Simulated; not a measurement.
# Cs2PtCl6, PBE0: a self-consistent calculation at fixed positions

Program: an electronic-structure code (development build), plane waves with its own PAW datasets. The cell is strained, with displaced atoms. It was generated, and needn't be a real material.

## Input

Lengths are in Å, energies in eV and positions fractional. Keys for the starting density, mixing and convergence are left out.

```yaml
crystal:
  lattice:
    - [0.134515, 4.99055, 5.029408]
    - [5.103817, 0.133018, 5.030905]
    - [5.027533, 4.915764, 0.209302]
  atoms:
    - { symbol: Cs, position: [0.255897, 0.246791, 0.26525] }
    - { symbol: Cs, position: [0.756657, 0.746363, 0.748481] }
    - { symbol: Pt, position: [0.999557, 0.998853, 0.004127] }
    - { symbol: Cl, position: [0.761045, 0.227462, 0.258589] }
    - { symbol: Cl, position: [0.245418, 0.756045, 0.236884] }
    - { symbol: Cl, position: [0.245423, 0.730059, 0.771755] }
    - { symbol: Cl, position: [0.761132, 0.238293, 0.763371] }
    - { symbol: Cl, position: [0.242554, 0.247268, 0.745804] }
    - { symbol: Cl, position: [0.764904, 0.746337, 0.242905] }
kpoints:
  mp_grid: { grid: [2, 2, 2], shift: [0, 0, 0] }
magnetization:
  spin_polarized: false
scf:
  occupations: { method: fermi_dirac }
hamiltonian:
  pseudopotentials: { kind: paw }
  xc: pbe0
basis:
  ecutwfc: 420
```

## Result

The hybrid ran on the mesh above. Its free energy and density were then corrected to a 3×3×3 mesh, by adding the change that a PBE run showed between the two meshes.

- Free energy: -30365.0632 eV per cell, -3373.8959 eV per atom (its zero depends on the PAW datasets)
- Valence electrons: 78
- k-points at the start of the run: 8
- Spin: not polarised

Electrons near each atom are the smooth valence density's integral over a sphere (radii in Å: Cs 1.40, Pt 1.40, Cl 1.28). The spheres may overlap, only waves up to 11 Å⁻¹ are summed, and the values aren't ionic charges.

| Atom | Electrons |
|---|---|
| Cs 1 | 6.71 |
| Cs 2 | 6.71 |
| Pt 3 | 16.88 |
| Cl 4 | 6.20 |
| Cl 5 | 6.25 |
| Cl 6 | 6.17 |
| Cl 7 | 6.25 |
| Cl 8 | 6.21 |
| Cl 9 | 6.21 |

Long-wave Fourier components of the smooth valence density, as the integral over the cell of the density times exp(-iG·r), in electrons:

| h k l | d, Å | Re | Im |
|---|---|---|---|
| 1 1 1 | 5.883 | 17.7 | -0.24 |
| 1 0 0 | 5.676 | 17.3 | -0.03 |
| 0 1 0 | 5.673 | 16.0 | 0.16 |
| 0 0 1 | 5.559 | 16.0 | -0.39 |
| 0 1 1 | 4.995 | 13.8 | 0.34 |
| 1 1 0 | 4.919 | 13.7 | 1.58 |
| 1 0 1 | 4.883 | 13.8 | -0.27 |
| 1 2 1 | 3.581 | 11.7 | -2.08 |
| 2 1 1 | 3.541 | 11.5 | -0.85 |
| 1 1 2 | 3.510 | 11.3 | -0.07 |
| 1 -1 0 | 3.474 | 11.3 | 0.73 |
| 1 0 -1 | 3.433 | 11.2 | 0.09 |
| 0 1 -1 | 3.395 | 10.8 | 2.68 |
| 1 2 2 | 3.058 | 11.0 | -0.30 |

This state isn't known to be the ground state.
